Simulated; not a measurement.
# Bi3Ba2, a composed functional: a self-consistent calculation at fixed positions

Program: an electronic-structure code (development build), plane waves with its own PAW datasets. The cell matches entry 4311686 of the Crystallography Open Database, at 0.975 times its volume per atom.

## Input

Lengths are in Å, energies in eV and positions fractional. Keys for the starting density, mixing and convergence are left out.

```yaml
crystal:
  lattice:
    - [-2.388702, 3.96035, 4.948331]
    - [4.777405, 0.0, 0.0]
    - [2.388702, 3.96035, -4.948331]
  atoms:
    - { symbol: Bi, position: [0.0, 0.0, 0.0] }
    - { symbol: Bi, position: [0.7032, 0.5, 0.7032] }
    - { symbol: Bi, position: [0.2968, 0.5, 0.2968] }
    - { symbol: Ba, position: [0.7245, 0.2245, 0.2755] }
    - { symbol: Ba, position: [0.2755, 0.7755, 0.7245] }
kpoints:
  mp_grid: { grid: [3, 4, 3], shift: [0.5, 0.5, 0.5] }
magnetization:
  spin_polarized: false
scf:
  occupations: { method: fermi_dirac, width: 0.0187 }
  lower_state_search: "off"
hamiltonian:
  pseudopotentials: { kind: paw }
  xc:
    exchange: { pbe: { weight: 1.0, kappa: 1.257, mu: 0.2212 } }
    correlation: pbe
basis:
  ecutwfc: 420
```

## Result

- Free energy: -49153.0256 eV per cell, -9830.6051 eV per atom (its zero depends on the PAW datasets)
- Energy extrapolated to zero smearing: -49153.0248 eV per cell
- Valence electrons: 65
- k-points at the start of the run: 12
- Spin: not polarised

Electrons near each atom are the smooth valence density's integral over a sphere (radii in Å: Bi 1.40, Ba 1.40). The spheres may overlap, only waves up to 11 Å⁻¹ are summed, and the values aren't ionic charges.

| Atom | Electrons |
|---|---|
| Bi 1 | 12.82 |
| Bi 2 | 12.92 |
| Bi 3 | 12.92 |
| Ba 4 | 7.39 |
| Ba 5 | 7.39 |

Long-wave Fourier components of the smooth valence density, as its integral over the cell times exp(-iG·r), in electrons:

| h k l | d, Å | Re | Im |
|---|---|---|---|
| 0 0 1 | 6.184 | 2.95 | 0.00 |
| 1 0 0 | 6.184 | 2.95 | 0.00 |
| 1 0 -1 | 4.948 | 22.6 | 0.00 |
| 0 1 0 | 4.302 | -9.03 | 0.00 |
| 1 -1 -1 | 4.302 | -9.02 | 0.00 |
| 0 1 1 | 4.091 | 5.86 | 0.00 |
| 1 -1 0 | 4.091 | 5.86 | 0.00 |
| 1 0 1 | 3.960 | 3.44 | 0.00 |
| 0 1 -1 | 3.153 | 20.1 | 0.00 |
| 1 -1 -2 | 3.153 | 20.1 | 0.00 |
| 1 1 0 | 3.153 | 20.1 | 0.00 |
| 2 -1 -1 | 3.153 | 20.1 | 0.00 |
| 0 0 2 | 3.092 | -12.3 | 0.00 |
| 2 0 0 | 3.092 | -12.3 | 0.00 |

This state isn't known to be the ground state.
